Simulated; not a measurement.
# Ca2Sn6Ge, r2SCAN: a self-consistent calculation at fixed positions

Program: an electronic-structure code (development build), plane waves with its own PAW datasets. The cell is a crystal's, with a point defect. It was generated, and needn't be a real material.

## Input

Lengths are in Å, energies in eV and positions fractional. Keys for the starting density, mixing and convergence are left out.

```yaml
crystal:
  lattice:
    - [4.794795, -0.001335, -4.874233]
    - [0.017151, 4.751055, 0.018486]
    - [4.769759, 0.035637, 4.849197]
  atoms:
    - { symbol: Ca, position: [0.994495, 0.999713, 0.992103] }
    - { symbol: Ca, position: [0.508491, 0.01874, 0.495697] }
    - { symbol: Sn, position: [0.253443, 0.493851, 0.752295] }
    - { symbol: Sn, position: [0.763555, 0.514297, 0.237677] }
    - { symbol: Sn, position: [0.001853, 0.985923, 0.48759] }
    - { symbol: Sn, position: [0.494684, 0.997341, 0.002997] }
    - { symbol: Sn, position: [0.245575, 0.502078, 0.236203] }
    - { symbol: Sn, position: [0.75025, 0.505147, 0.741474] }
    - { symbol: Ge, position: [0.033389, 0.43958, 0.475816] }
kpoints:
  mp_grid: { grid: [3, 4, 3], shift: [0.0, 0.5, 0.0] }
magnetization:
  spin_polarized: false
scf:
  occupations: { method: fermi_dirac }
  lower_state_search: "off"
hamiltonian:
  pseudopotentials: { kind: paw }
  xc: r2scan
basis:
  ecutwfc: 500
```

## Result

- Free energy: -44174.6679 eV per cell, -4908.2964 eV per atom (its zero depends on the PAW datasets)
- Energy extrapolated to zero smearing: -44174.5992 eV per cell
- Valence electrons: 118
- k-points at the start of the run: 18
- Spin: not polarised

Electrons near each atom are the smooth valence density's integral over a sphere (radii in Å: Ca 1.40, Sn 1.40, Ge 1.40). The spheres may overlap, only waves up to 11 Å⁻¹ are summed, and the values aren't ionic charges.

| Atom | Electrons |
|---|---|
| Ca 1 | 8.44 |
| Ca 2 | 8.41 |
| Sn 3 | 12.34 |
| Sn 4 | 12.33 |
| Sn 5 | 12.62 |
| Sn 6 | 12.16 |
| Sn 7 | 12.49 |
| Sn 8 | 12.24 |
| Ge 9 | 14.11 |

Long-wave Fourier components of the smooth valence density, as its integral over the cell times exp(-iG·r), in electrons:

| h k l | d, Å | Re | Im |
|---|---|---|---|
| 1 0 0 | 6.836 | 13.7 | -2.49 |
| 0 0 1 | 6.801 | -11.0 | -2.87 |
| 1 0 -1 | 4.862 | -17.9 | 4.46 |
| 1 0 1 | 4.782 | -18.6 | -2.09 |
| 0 1 0 | 4.751 | -18.0 | -3.02 |
| 0 1 1 | 3.914 | 9.56 | 4.91 |
| 1 -1 0 | 3.902 | -8.69 | 4.77 |
| 1 1 0 | 3.901 | -13.2 | 0.01 |
| 0 1 -1 | 3.876 | 8.53 | 3.50 |
| 2 0 0 | 3.418 | 3.71 | -2.64 |
| 1 -1 -1 | 3.411 | 1.89 | -6.08 |
| 0 0 2 | 3.400 | 4.17 | 1.45 |
| 1 1 -1 | 3.385 | 4.16 | -2.22 |
| 1 1 1 | 3.383 | 3.99 | 3.20 |

This state isn't known to be the ground state.
